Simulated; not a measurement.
# V2Mn2O6, PBE +U: a self-consistent calculation at fixed positions

Program: an electronic-structure code (development build), plane waves with its own PAW datasets. The cell is a known structure type with other elements put in, at an estimated volume. It was generated, and needn't be a real material.

## Input

Lengths are in Å, energies in eV and positions fractional. Keys for the starting density, mixing and convergence are left out.

```yaml
crystal:
  lattice:
    - [2.56642991, 4.44518472, 0.0]
    - [-2.56642991, 4.44518472, 0.0]
    - [-2.56642991, 1.48172526, 4.50337661]
  symmetry: { detect: false, time_reversal: true }
  atoms:
    - { symbol: V, position: [0.27616, 0.44768, 0.82848], spin: 2.0 }
    - { symbol: V, position: [0.77616, 0.44768, 0.32848], spin: 2.0 }
    - { symbol: Mn, position: [0.0, 0.0, 0.0], spin: 4.5 }
    - { symbol: Mn, position: [0.5, 0.0, 0.5], spin: 4.5 }
    - { symbol: O, position: [0.1235, 0.1558, 0.1902] }
    - { symbol: O, position: [0.7207, 0.9333, 0.1902] }
    - { symbol: O, position: [0.346, 0.5305, 0.1902] }
    - { symbol: O, position: [0.2207, 0.1558, 0.6902] }
    - { symbol: O, position: [0.846, 0.9333, 0.6902] }
    - { symbol: O, position: [0.6235, 0.5305, 0.6902] }
kpoints:
  mp_grid: { grid: [4, 5, 4], shift: [0.5, 0.0, 0.0] }
magnetization:
  spin_polarized: true
scf:
  occupations: { method: gaussian, width: 0.0381 }
  lower_state_search: standard
hamiltonian:
  pseudopotentials: { kind: paw }
  xc: pbe
  hubbard:
    projectors: all-electron-ortho-atomic
    sites:
      - { species: Mn, l: d, u_eff: 2.08 }
      - { species: V, l: d, u_eff: 4.2 }
basis:
  ecutwfc: 420
```

## Result

- Free energy: -17022.5489 eV per cell, -1702.2549 eV per atom (its zero depends on the PAW datasets)
- Energy extrapolated to zero smearing: -17022.5479 eV per cell
- Valence electrons: 92
- k-points at the start of the run: 40
- Spin: collinear
- Total spin moment of the cell: about 12.0 μB

Electrons near each atom are the smooth valence density's integral over a sphere (radii in Å: V 1.40, Mn 1.40, O 0.95). The spheres may overlap, only waves up to 11 Å⁻¹ are summed, and the values aren't ionic charges. The spin moments are the program's own, from other spheres that don't overlap.

| Atom | Electrons | Spin moment, μB |
|---|---|---|
| V 1 | 12.18 | 2.15 |
| V 2 | 12.00 | 1.77 |
| Mn 3 | 15.53 | 2.99 |
| Mn 4 | 15.54 | 2.98 |
| O 5 | 5.74 | -0.03 |
| O 6 | 5.75 | -0.03 |
| O 7 | 5.74 | -0.04 |
| O 8 | 5.74 | -0.04 |
| O 9 | 5.74 | -0.04 |
| O 10 | 5.74 | -0.04 |

Long-wave Fourier components of the smooth valence density, as the integral over the cell of the density times exp(-iG·r), in electrons:

| h k l | d, Å | Re | Im |
|---|---|---|---|
| 0 0 1 | 4.503 | 0.00 | 0.13 |
| 0 1 1 | 4.223 | 0.00 | -0.18 |
| 1 0 0 | 4.223 | 0.00 | -0.18 |
| 1 1 0 | 4.223 | -0.01 | 0.18 |
| 0 1 0 | 3.713 | 9.93 | -8.39 |
| 1 0 -1 | 3.713 | 9.93 | -8.39 |
| 1 1 1 | 3.713 | 9.92 | 8.39 |
| 1 1 -1 | 2.689 | 26.9 | 10.8 |
| 0 1 2 | 2.689 | 26.9 | -10.8 |
| 1 0 1 | 2.689 | 26.9 | -10.8 |
| 1 -1 -1 | 2.566 | 22.3 | 0.03 |
| 1 2 1 | 2.566 | 22.3 | 0.03 |
| 2 1 0 | 2.566 | 22.3 | -0.03 |
| 0 0 2 | 2.252 | -5.97 | -3.44 |

This state isn't known to be the ground state.
